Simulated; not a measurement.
# NiO, a composed functional: a self-consistent calculation at fixed positions

Program: an electronic-structure code (development build), plane waves with its own PAW datasets. The cell is strained, with displaced atoms. It was generated, and needn't be a real material.

## Input

Lengths are in Å, energies in eV and positions fractional. Keys for the starting density, mixing and convergence are left out.

```yaml
crystal:
  lattice:
    - [0.041193, 2.012612, 2.04619]
    - [2.037456, -0.038152, 2.125534]
    - [1.973668, 2.028169, 0.025636]
  atoms:
    - { symbol: Ni, position: [0.990957, 0.997312, 0.982551] }
    - { symbol: O, position: [0.444032, 0.497502, 0.572916] }
kpoints:
  mp_grid: { grid: [5, 5, 5], shift: [0, 0, 0] }
magnetization:
  spin_polarized: false
scf:
  occupations: { method: fermi_dirac }
hamiltonian:
  pseudopotentials: { kind: paw }
  xc:
    exchange: pbe
    correlation: pbe
    exx: { coeff: 0.354, omega: 0.32 }
basis:
  ecutwfc: 420
```

## Result

The hybrid ran on the mesh above. Its free energy and density were then corrected to a 8×7×8 mesh, by adding the change that a PBE run showed between the two meshes.

- Free energy: -6402.4367 eV per cell, -3201.2183 eV per atom (its zero depends on the PAW datasets)
- Valence electrons: 24
- k-points at the start of the run: 63
- Spin: not polarised

Electrons near each atom are the smooth valence density's integral over a sphere (radii in Å: Ni 1.38, O 0.95). The spheres may overlap, only waves up to 11 Å⁻¹ are summed, and the values aren't ionic charges.

| Atom | Electrons |
|---|---|
| Ni 1 | 18.15 |
| O 2 | 5.84 |

Long-wave Fourier components of the smooth valence density, as its integral over the cell times exp(-iG·r), in electrons:

| h k l | d, Å | Re | Im |
|---|---|---|---|
| 0 1 0 | 2.415 | 8.26 | 0.17 |
| 1 1 1 | 2.357 | 7.99 | 2.54 |
| 0 0 1 | 2.315 | 8.41 | 2.93 |
| 1 0 0 | 2.294 | 8.27 | -0.60 |
| 1 1 0 | 2.070 | 13.6 | 1.91 |
| 1 0 1 | 2.039 | 13.6 | 1.44 |
| 0 1 1 | 1.983 | 13.3 | 0.07 |
| 0 1 -1 | 1.472 | 9.02 | 0.09 |
| 1 2 1 | 1.470 | 9.35 | 1.43 |
| 2 1 1 | 1.434 | 8.61 | 2.14 |
| 1 -1 0 | 1.429 | 9.11 | 0.83 |
| 1 1 2 | 1.414 | 8.49 | 1.35 |
| 1 0 -1 | 1.397 | 8.26 | 0.71 |
| 1 2 0 | 1.271 | 4.98 | 0.14 |

A later search on this cell and these settings reached a state 337 meV per atom lower, so the state above isn't the ground state.
